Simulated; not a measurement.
# ReAg2Cl6, PBE: a self-consistent calculation at fixed positions

Program: an electronic-structure code (development build), plane waves with its own PAW datasets. The cell is disordered. It was generated, and needn't be a real material.

## Input

Lengths are in Å, energies in eV and positions fractional. Keys for the starting density, mixing and convergence are left out.

```yaml
crystal:
  lattice:
    - [6.478001, 0.043004, -0.23776]
    - [0.447141, 4.945955, 0.755668]
    - [1.363485, -1.120577, 6.859193]
  atoms:
    - { symbol: Re, position: [0.781696, 0.626886, 0.528962] }
    - { symbol: Ag, position: [0.289908, 0.759326, 0.304386] }
    - { symbol: Ag, position: [0.543461, 0.267615, 0.052449] }
    - { symbol: Cl, position: [0.525674, 0.158964, 0.478241] }
    - { symbol: Cl, position: [0.861753, 0.807429, 0.927979] }
    - { symbol: Cl, position: [0.915463, 0.116777, 0.241615] }
    - { symbol: Cl, position: [0.184515, 0.529053, 0.701473] }
    - { symbol: Cl, position: [0.143444, 0.04054, 0.67495] }
    - { symbol: Cl, position: [0.439535, 0.78944, 0.868846] }
kpoints:
  mp_grid: { grid: [3, 4, 3], shift: [0.0, 0.0, 0.5] }
magnetization:
  spin_polarized: false
scf:
  occupations: { method: gaussian, width: 0.1024 }
  lower_state_search: "off"
hamiltonian:
  pseudopotentials: { kind: paw }
  xc: pbe
total_charge: 1
basis:
  ecutwfc: 420
```

## Result

- Free energy: -32522.1178 eV per cell, -3613.5686 eV per atom (its zero depends on the PAW datasets)
- Energy extrapolated to zero smearing: -32522.0662 eV per cell
- Valence electrons: 94
- k-points at the start of the run: 19
- Spin: not polarised

Electrons near each atom are the smooth valence density's integral over a sphere (radii in Å: Re 1.40, Ag 1.40, Cl 1.28). The spheres may overlap, only waves up to 11 Å⁻¹ are summed, and the values aren't ionic charges.

| Atom | Electrons |
|---|---|
| Re 1 | 12.69 |
| Ag 2 | 17.67 |
| Ag 3 | 17.66 |
| Cl 4 | 6.00 |
| Cl 5 | 5.99 |
| Cl 6 | 5.99 |
| Cl 7 | 6.00 |
| Cl 8 | 6.01 |
| Cl 9 | 6.03 |

Long-wave Fourier components of the smooth valence density, as its integral over the cell times exp(-iG·r), in electrons:

| h k l | d, Å | Re | Im |
|---|---|---|---|
| 0 0 1 | 6.996 | -2.82 | -8.14 |
| 1 0 0 | 6.377 | -14.5 | -3.25 |
| 1 0 1 | 5.128 | -16.9 | 11.4 |
| 0 1 0 | 5.003 | 1.28 | 10.1 |
| 1 0 -1 | 4.385 | -7.46 | -4.52 |
| 1 1 0 | 4.120 | 13.1 | 6.80 |
| 0 1 -1 | 4.083 | 5.44 | -10.8 |
| 0 1 1 | 4.056 | 3.52 | -19.3 |
| 1 -1 0 | 3.775 | -9.93 | -15.4 |
| 1 1 1 | 3.707 | 10.2 | -3.91 |
| 0 0 2 | 3.498 | 5.32 | -0.60 |
| 1 -1 1 | 3.466 | 1.24 | 12.3 |
| 1 1 -1 | 3.412 | 6.10 | 34.4 |
| 1 0 2 | 3.291 | -5.64 | 25.6 |

This state isn't known to be the ground state.
